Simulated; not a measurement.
# Tl2S4Cr2, r2SCAN: a self-consistent calculation at fixed positions

Program: an electronic-structure code (development build), plane waves with its own PAW datasets. The cell matches entry 1530653 of the Crystallography Open Database, at 0.999 times its volume per atom.

## Input

Lengths are in Å, energies in eV and positions fractional. Keys for the starting density, mixing and convergence are left out.

```yaml
crystal:
  lattice:
    - [0.0, 2.04218672, 14.60995409]
    - [3.53718024, 0.0, 0.0]
    - [0.0, -2.04219671, 7.30497704]
  atoms:
    - { symbol: Tl, position: [0.1667, 0.0, 0.1667] }
    - { symbol: Tl, position: [0.6667, 0.5, 0.1667] }
    - { symbol: S, position: [0.39, 0.0, 0.39] }
    - { symbol: S, position: [0.89, 0.5, 0.39] }
    - { symbol: Cr, position: [0.0, 0.0, 0.0] }
    - { symbol: Cr, position: [0.5, 0.5, 0.0] }
    - { symbol: S, position: [0.11, 0.5, 0.61] }
    - { symbol: S, position: [0.61, 0.0, 0.61] }
kpoints:
  mp_grid: { grid: [3, 5, 6], shift: [0.0, 0.5, 0.5] }
magnetization:
  spin_polarized: true
scf:
  occupations: { method: fermi_dirac }
hamiltonian:
  pseudopotentials: { kind: paw }
  xc: r2scan
basis:
  ecutwfc: 500
```

## Result

- Free energy: -33312.4792 eV per cell, -4164.0599 eV per atom (its zero depends on the PAW datasets)
- Energy extrapolated to zero smearing: -33312.4712 eV per cell
- Valence electrons: 78
- k-points at the start of the run: 27
- Spin: collinear
- Total spin moment of the cell: about 6.0 μB

Electrons near each atom are the smooth valence density's integral over a sphere (radii in Å: Tl 1.40, S 1.32, Cr 1.40). The spheres may overlap, only waves up to 11 Å⁻¹ are summed, and the values aren't ionic charges. The spin moments are the program's own, from other spheres that don't overlap.

| Atom | Electrons | Spin moment, μB |
|---|---|---|
| Tl 1 | 11.19 | 0.01 |
| Tl 2 | 11.19 | 0.01 |
| S 3 | 5.47 | -0.05 |
| S 4 | 5.47 | -0.05 |
| Cr 5 | 13.47 | 2.74 |
| Cr 6 | 13.47 | 2.74 |
| S 7 | 5.47 | -0.05 |
| S 8 | 5.47 | -0.05 |

Long-wave Fourier components of the smooth valence density, as the integral over the cell of the density times exp(-iG·r), in electrons:

| h k l | d, Å | Re | Im |
|---|---|---|---|
| 2 0 1 | 7.305 | 13.1 | 0.02 |
| 4 0 2 | 3.652 | 29.7 | -0.03 |
| 0 0 1 | 3.034 | 17.4 | -12.2 |
| 1 1 0 | 3.034 | 17.4 | -12.2 |
| 1 -1 0 | 3.034 | 17.4 | -12.2 |
| 2 0 0 | 2.950 | 13.6 | -11.8 |
| 1 1 1 | 2.950 | 13.6 | -11.8 |
| 1 -1 1 | 2.950 | 13.6 | -11.8 |
| 2 0 2 | 2.674 | 3.30 | 10.6 |
| 3 1 1 | 2.674 | 3.30 | 10.6 |
| 3 -1 1 | 2.674 | 3.30 | 10.6 |
| 4 0 1 | 2.511 | 28.9 | 9.72 |
| 3 1 2 | 2.511 | 28.9 | 9.72 |
| 3 -1 2 | 2.511 | 28.9 | 9.72 |

This state isn't known to be the ground state.
